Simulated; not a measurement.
# B4Lu2, PBE: a self-consistent calculation at fixed positions

Program: an electronic-structure code (development build), plane waves with its own PAW datasets. The cell is strained, with displaced atoms. It was generated, and needn't be a real material.

## Input

Lengths are in Å, energies in eV and positions fractional. Keys for the starting density, mixing and convergence are left out.

```yaml
crystal:
  lattice:
    - [3.256128, -0.001208, -3.715158]
    - [-1.626153, 2.815839, 0.002589]
    - [3.254027, 0.004408, 3.713319]
  atoms:
    - { symbol: B, position: [0.419054, 0.658483, 0.907245] }
    - { symbol: B, position: [0.915835, 0.6199, 0.40612] }
    - { symbol: B, position: [0.065474, 0.35875, 0.593351] }
    - { symbol: B, position: [0.578283, 0.347289, 0.099432] }
    - { symbol: Lu, position: [0.993466, 0.016631, 0.996913] }
    - { symbol: Lu, position: [0.507253, 0.011996, 0.491604] }
kpoints:
  mp_grid: { grid: [4, 6, 4], shift: [0.5, 0.5, 0.0] }
magnetization:
  spin_polarized: false
scf:
  occupations: { method: fermi_dirac, width: 0.0636 }
  lower_state_search: "off"
hamiltonian:
  pseudopotentials: { kind: paw }
  xc: pbe
basis:
  ecutwfc: 420
```

## Result

- Free energy: -30092.1730 eV per cell, -5015.3622 eV per atom (its zero depends on the PAW datasets)
- Energy extrapolated to zero smearing: -30092.1604 eV per cell
- Valence electrons: 62
- k-points at the start of the run: 48
- Spin: not polarised

Electrons near each atom are the smooth valence density's integral over a sphere (radii in Å: B 1.15, Lu 1.40). The spheres may overlap, only waves up to 11 Å⁻¹ are summed, and the values aren't ionic charges.

| Atom | Electrons |
|---|---|
| B 1 | 2.97 |
| B 2 | 3.13 |
| B 3 | 3.07 |
| B 4 | 3.04 |
| Lu 5 | 23.21 |
| Lu 6 | 23.22 |

Long-wave Fourier components of the smooth valence density, as the integral over the cell of the density times exp(-iG·r), in electrons:

| h k l | d, Å | Re | Im |
|---|---|---|---|
| 0 0 1 | 4.492 | -0.02 | -0.78 |
| 1 0 0 | 4.491 | 0.06 | 2.01 |
| 1 0 -1 | 3.714 | 31.1 | -1.82 |
| 1 -1 0 | 2.981 | -0.74 | 1.98 |
| 0 1 -1 | 2.977 | 0.53 | 0.09 |
| 1 0 1 | 2.820 | 30.6 | 1.06 |
| 1 -1 1 | 2.817 | 30.8 | 4.09 |
| 0 1 0 | 2.817 | 29.8 | -3.08 |
| 1 0 -2 | 2.267 | 0.18 | 2.15 |
| 2 0 -1 | 2.267 | 0.08 | 2.77 |
| 0 0 2 | 2.246 | 28.9 | 1.98 |
| 1 -1 -1 | 2.246 | 30.1 | 1.47 |
| 2 -1 0 | 2.246 | 28.5 | 2.41 |
| 2 0 0 | 2.245 | 29.6 | 0.01 |

This state isn't known to be the ground state.
